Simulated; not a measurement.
# K8P8Na4In4, PBE: a self-consistent calculation at fixed positions

Program: an electronic-structure code (development build), plane waves with its own PAW datasets. The cell is strained, with displaced atoms. It was generated, and needn't be a real material.

## Input

Lengths are in Å, energies in eV and positions fractional. Keys for the starting density, mixing and convergence are left out.

```yaml
crystal:
  lattice:
    - [-3.471435, -7.699325, 10.202331]
    - [6.711291, 0.060525, -0.032098]
    - [3.407449, 7.302974, 3.082421]
  atoms:
    - { symbol: K, position: [0.083635, 0.412822, 0.72612] }
    - { symbol: K, position: [0.600004, 0.409579, 0.238674] }
    - { symbol: K, position: [0.408503, 0.576451, 0.75907] }
    - { symbol: K, position: [0.916694, 0.59082, 0.266036] }
    - { symbol: K, position: [0.164272, 0.05211, 0.515723] }
    - { symbol: K, position: [0.657132, 0.082137, 0.023176] }
    - { symbol: K, position: [0.355058, 0.945376, 0.989206] }
    - { symbol: K, position: [0.84443, 0.941203, 0.484768] }
    - { symbol: P, position: [0.201832, 0.619576, 0.40659] }
    - { symbol: P, position: [0.715575, 0.6389, 0.892001] }
    - { symbol: P, position: [0.297285, 0.373356, 0.103416] }
    - { symbol: P, position: [0.792046, 0.366109, 0.599451] }
    - { symbol: P, position: [0.048978, 0.807561, 0.858096] }
    - { symbol: P, position: [0.542626, 0.815263, 0.339292] }
    - { symbol: P, position: [0.45034, 0.20997, 0.635908] }
    - { symbol: P, position: [0.950355, 0.205908, 0.150507] }
    - { symbol: Na, position: [0.130536, 0.004596, 0.1361] }
    - { symbol: Na, position: [0.615617, 0.020803, 0.61844] }
    - { symbol: Na, position: [0.380853, 0.010626, 0.376489] }
    - { symbol: Na, position: [0.876478, 0.016532, 0.873335] }
    - { symbol: In, position: [0.36396, 0.53019, 0.359375] }
    - { symbol: In, position: [0.880919, 0.500593, 0.866222] }
    - { symbol: In, position: [0.118541, 0.500666, 0.123218] }
    - { symbol: In, position: [0.633341, 0.516295, 0.633608] }
kpoints:
  mp_grid: { grid: [2, 3, 3], shift: [0.0, 0.0, 0.0] }
magnetization:
  spin_polarized: false
scf:
  occupations: { method: fermi_dirac }
  lower_state_search: "off"
hamiltonian:
  pseudopotentials: { kind: paw }
  xc: pbe
basis:
  ecutwfc: 420
```

## Result

- Free energy: -46694.4870 eV per cell, -1945.6036 eV per atom (its zero depends on the PAW datasets)
- Energy extrapolated to zero smearing: -46694.4857 eV per cell
- Valence electrons: 200
- k-points at the start of the run: 10
- Spin: not polarised

Electrons near each atom are the smooth valence density's integral over a sphere (radii in Å: K 1.40, P 1.39, Na 1.40, In 1.40). The spheres may overlap, only waves up to 11 Å⁻¹ are summed, and the values aren't ionic charges.

| Atom | Electrons |
|---|---|
| K 1 | 7.84 |
| K 2 | 7.84 |
| K 3 | 7.85 |
| K 4 | 7.84 |
| K 5 | 7.84 |
| K 6 | 7.84 |
| K 7 | 7.85 |
| K 8 | 7.84 |
| P 9 | 4.43 |
| P 10 | 4.44 |
| P 11 | 4.37 |
| P 12 | 4.42 |
| P 13 | 4.46 |
| P 14 | 4.40 |
| P 15 | 4.39 |
| P 16 | 4.48 |
| Na 17 | 8.35 |
| Na 18 | 8.35 |
| Na 19 | 8.37 |
| Na 20 | 8.37 |
| In 21 | 11.54 |
| In 22 | 11.57 |
| In 23 | 11.55 |
| In 24 | 11.51 |

Long-wave Fourier components of the smooth valence density, as its integral over the cell times exp(-iG·r), in electrons:

| h k l | d, Å | Re | Im |
|---|---|---|---|
| 1 0 0 | 12.376 | 1.12 | -0.09 |
| 0 0 1 | 7.673 | -1.06 | -1.27 |
| 1 0 -1 | 7.361 | 52.8 | -0.36 |
| 2 0 0 | 6.188 | 1.32 | 1.11 |
| 1 -1 -1 | 6.147 | -16.1 | -2.15 |
| 0 1 0 | 6.065 | -15.8 | -1.07 |
| 1 0 1 | 5.917 | -2.55 | 1.38 |
| 1 -1 0 | 5.839 | -5.75 | -0.43 |
| 0 1 1 | 5.835 | 0.17 | -3.85 |
| 2 0 -1 | 5.506 | 3.56 | -0.02 |
| 2 -1 -1 | 5.226 | -0.79 | 2.36 |
| 1 1 0 | 5.124 | -0.93 | -0.58 |
| 2 -1 0 | 4.738 | 4.78 | 0.27 |
| 1 1 1 | 4.697 | -1.85 | 0.08 |

This state isn't known to be the ground state.
